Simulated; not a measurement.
# Sm2Si4Ru4, r2SCAN: a self-consistent calculation at fixed positions

Program: an electronic-structure code (development build), plane waves with its own PAW datasets. The cell is strained, with displaced atoms. It was generated, and needn't be a real material.

## Input

Lengths are in Å, energies in eV and positions fractional. Keys for the starting density, mixing and convergence are left out.

```yaml
crystal:
  lattice:
    - [-2.017462, 2.026027, 4.597464]
    - [4.262104, 0.01318, 0.0924]
    - [2.043822, 6.332607, -4.695981]
  atoms:
    - { symbol: Sm, position: [0.999095, 0.017692, 0.998816], spin: 5.0 }
    - { symbol: Sm, position: [0.463147, 0.005299, 0.492764], spin: 5.0 }
    - { symbol: Si, position: [0.072007, 0.406919, 0.31099] }
    - { symbol: Si, position: [0.584389, 0.381465, 0.813742] }
    - { symbol: Si, position: [0.437293, 0.578003, 0.19228] }
    - { symbol: Si, position: [0.950438, 0.640281, 0.677993] }
    - { symbol: Ru, position: [0.141247, 0.266411, 0.614198], spin: 2.0 }
    - { symbol: Ru, position: [0.640205, 0.272863, 0.139809], spin: 2.0 }
    - { symbol: Ru, position: [0.412484, 0.784343, 0.886744], spin: 2.0 }
    - { symbol: Ru, position: [0.879623, 0.720116, 0.391224], spin: 2.0 }
kpoints:
  mp_grid: { grid: [4, 5, 3], shift: [0.0, 0.5, 0.0] }
magnetization:
  spin_polarized: true
scf:
  occupations: { method: fermi_dirac, width: 0.0327 }
hamiltonian:
  pseudopotentials: { kind: paw }
  xc: r2scan
basis:
  ecutwfc: 500
```

## Result

- Free energy: -42641.8999 eV per cell, -4264.1900 eV per atom (its zero depends on the PAW datasets)
- Energy extrapolated to zero smearing: -42641.8829 eV per cell
- Valence electrons: 112
- k-points at the start of the run: 31
- Spin: collinear
- Total spin moment of the cell: about 11.3 μB

Electrons near each atom are the smooth valence density's integral over a sphere (radii in Å: Sm 1.40, Si 1.40, Ru 1.40). The spheres may overlap, only waves up to 11 Å⁻¹ are summed, and the values aren't ionic charges. The spin moments are the program's own, from other spheres that don't overlap.

| Atom | Electrons | Spin moment, μB |
|---|---|---|
| Sm 1 | 13.74 | 5.41 |
| Sm 2 | 13.79 | 5.35 |
| Si 3 | 4.22 | 0.00 |
| Si 4 | 3.87 | 0.01 |
| Si 5 | 4.19 | 0.00 |
| Si 6 | 4.03 | 0.00 |
| Ru 7 | 15.48 | -0.02 |
| Ru 8 | 15.54 | -0.03 |
| Ru 9 | 15.38 | -0.02 |
| Ru 10 | 15.60 | -0.03 |

Long-wave Fourier components of the smooth valence density, as its integral over the cell times exp(-iG·r), in electrons:

| h k l | d, Å | Re | Im |
|---|---|---|---|
| 0 0 1 | 7.696 | -2.18 | -2.04 |
| 1 0 0 | 4.932 | -1.24 | -0.67 |
| 1 0 -1 | 4.664 | -27.3 | 5.58 |
| 0 1 0 | 3.941 | 12.9 | -1.86 |
| 0 0 2 | 3.848 | 19.6 | 1.01 |
| 1 -1 -1 | 3.810 | 17.8 | 3.85 |
| 1 0 1 | 3.779 | 12.8 | 3.82 |
| 0 1 1 | 3.750 | 1.59 | 3.63 |
| 1 -1 0 | 3.672 | -1.01 | -3.74 |
| 1 0 -2 | 3.438 | 4.60 | -1.77 |
| 0 1 -1 | 3.308 | 4.61 | -3.43 |
| 1 -1 -2 | 3.205 | 1.65 | 3.57 |
| 0 1 2 | 2.993 | -16.0 | 6.22 |
| 1 -1 1 | 2.972 | -17.0 | 7.20 |

This state isn't known to be the ground state. An open f shell has many self-consistent states, and a run often ends in a higher one.
